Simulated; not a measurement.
# Ti2InAu4, r2SCAN: a self-consistent calculation at fixed positions

Program: an electronic-structure code (development build), plane waves with its own PAW datasets. The cell is a crystal's, with a point defect. It was generated, and needn't be a real material.

## Input

Lengths are in Å, energies in eV and positions fractional. Keys for the starting density, mixing and convergence are left out.

```yaml
crystal:
  lattice:
    - [-3.31304, -0.031977, 3.220674]
    - [3.275123, -0.126419, 3.182757]
    - [-0.094442, 6.464954, -0.158396]
  atoms:
    - { symbol: Ti, position: [0.027615, 0.023508, 0.508762] }
    - { symbol: Ti, position: [0.469274, 0.50103, 0.983943] }
    - { symbol: In, position: [0.501809, 0.502976, 0.483813] }
    - { symbol: Au, position: [0.991766, 0.517892, 0.241061] }
    - { symbol: Au, position: [0.520922, 0.035079, 0.734282] }
    - { symbol: Au, position: [0.985636, 0.512693, 0.742515] }
    - { symbol: Au, position: [0.533747, 0.962979, 0.252804] }
kpoints:
  mp_grid: { grid: [4, 4, 3], shift: [0.0, 0.0, 0.5] }
magnetization:
  spin_polarized: false
scf:
  occupations: { method: fermi_dirac }
  lower_state_search: "off"
hamiltonian:
  pseudopotentials: { kind: paw }
  xc: r2scan
basis:
  ecutwfc: 500
```

## Result

- Free energy: -63275.5625 eV per cell, -9039.3661 eV per atom (its zero depends on the PAW datasets)
- Energy extrapolated to zero smearing: -63275.4739 eV per cell
- Valence electrons: 113
- k-points at the start of the run: 26
- Spin: not polarised

Electrons near each atom are the smooth valence density's integral over a sphere (radii in Å: Ti 1.40, In 1.40, Au 1.40). The spheres may overlap, only waves up to 11 Å⁻¹ are summed, and the values aren't ionic charges.

| Atom | Electrons |
|---|---|
| Ti 1 | 10.76 |
| Ti 2 | 10.72 |
| In 3 | 11.69 |
| Au 4 | 17.93 |
| Au 5 | 17.99 |
| Au 6 | 17.97 |
| Au 7 | 17.97 |

Long-wave Fourier components of the smooth valence density, as its integral over the cell times exp(-iG·r), in electrons:

| h k l | d, Å | Re | Im |
|---|---|---|---|
| 0 0 1 | 6.457 | -13.0 | 0.41 |
| 1 0 0 | 4.618 | -9.52 | 4.08 |
| 0 1 0 | 4.560 | -10.6 | 1.97 |
| 0 1 -1 | 3.826 | -16.4 | 0.98 |
| 1 0 -1 | 3.784 | -6.70 | -0.87 |
| 1 0 1 | 3.730 | -4.97 | -0.12 |
| 0 1 1 | 3.631 | -2.61 | 1.82 |
| 1 -1 0 | 3.293 | -25.5 | 1.52 |
| 0 0 2 | 3.228 | -26.5 | -2.26 |
| 1 1 0 | 3.199 | -26.1 | 3.38 |
| 1 -1 1 | 2.969 | -0.33 | 0.87 |
| 1 1 -1 | 2.924 | -2.47 | 2.33 |
| 1 -1 -1 | 2.899 | -12.0 | 2.16 |
| 1 1 1 | 2.811 | -8.89 | 4.29 |

This state isn't known to be the ground state.
